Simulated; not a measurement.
# Li4Pb2Cd2, r2SCAN: a self-consistent calculation at fixed positions

Program: an electronic-structure code (development build), plane waves with its own PAW datasets. The cell is a slab in vacuum. It was generated, and needn't be a real material.

## Input

Lengths are in Å, energies in eV and positions fractional. Keys for the starting density, mixing and convergence are left out.

```yaml
crystal:
  lattice:
    - [4.894433, 0.0, 0.0]
    - [-2.47577, 4.32349, 0.0]
    - [0.0, 0.0, 15.89738]
  atoms:
    - { symbol: Li, position: [0.452922, 0.512422, 0.222463] }
    - { symbol: Li, position: [0.09656, 0.844553, 0.474852] }
    - { symbol: Pb, position: [0.790643, 0.211306, 0.163574] }
    - { symbol: Pb, position: [0.441584, 0.533612, 0.409773] }
    - { symbol: Cd, position: [0.107768, 0.878499, 0.099546] }
    - { symbol: Cd, position: [0.791105, 0.205696, 0.347541] }
    - { symbol: Li, position: [0.459074, 0.541019, 0.027819] }
    - { symbol: Li, position: [0.105056, 0.875339, 0.289598] }
kpoints:
  mp_grid: { grid: [4, 4, 1], shift: [0.5, 0.0, 0.0] }
magnetization:
  spin_polarized: false
scf:
  occupations: { method: fermi_dirac }
  lower_state_search: "off"
hamiltonian:
  pseudopotentials: { kind: paw }
  xc: r2scan
basis:
  ecutwfc: 500
```

## Result

- Free energy: -41199.6819 eV per cell, -5149.9602 eV per atom (its zero depends on the PAW datasets)
- Energy extrapolated to zero smearing: -41199.6570 eV per cell
- Valence electrons: 80
- k-points at the start of the run: 8
- Spin: not polarised

Electrons near each atom are the smooth valence density's integral over a sphere (radii in Å: Li 1.40, Pb 1.40, Cd 1.40). The spheres may overlap, only waves up to 11 Å⁻¹ are summed, and the values aren't ionic charges.

| Atom | Electrons |
|---|---|
| Li 1 | 2.56 |
| Li 2 | 2.37 |
| Pb 3 | 12.10 |
| Pb 4 | 12.10 |
| Cd 5 | 18.72 |
| Cd 6 | 18.74 |
| Li 7 | 2.30 |
| Li 8 | 2.50 |

Long-wave Fourier components of the smooth valence density, as its integral over the cell times exp(-iG·r), in electrons:

| h k l | d, Å | Re | Im |
|---|---|---|---|
| 0 0 1 | 15.897 | -0.07 | -53.4 |
| 0 0 2 | 7.949 | -0.80 | 0.39 |
| 0 0 3 | 5.299 | 2.16 | -31.6 |
| 0 1 0 | 4.324 | 7.23 | -8.12 |
| 1 -1 0 | 4.271 | -8.11 | 0.12 |
| 1 0 0 | 4.247 | 9.22 | 7.92 |
| 0 1 1 | 4.172 | 1.36 | 3.23 |
| 0 1 -1 | 4.172 | 23.7 | 16.0 |
| 1 -1 1 | 4.125 | 3.00 | -5.66 |
| 1 -1 -1 | 4.125 | -2.74 | -26.4 |
| 1 0 1 | 4.103 | 23.2 | -15.5 |
| 1 0 -1 | 4.103 | 1.66 | -0.93 |
| 0 0 4 | 3.974 | -30.3 | -4.74 |
| 0 1 2 | 3.798 | 10.4 | -0.29 |

This state isn't known to be the ground state.
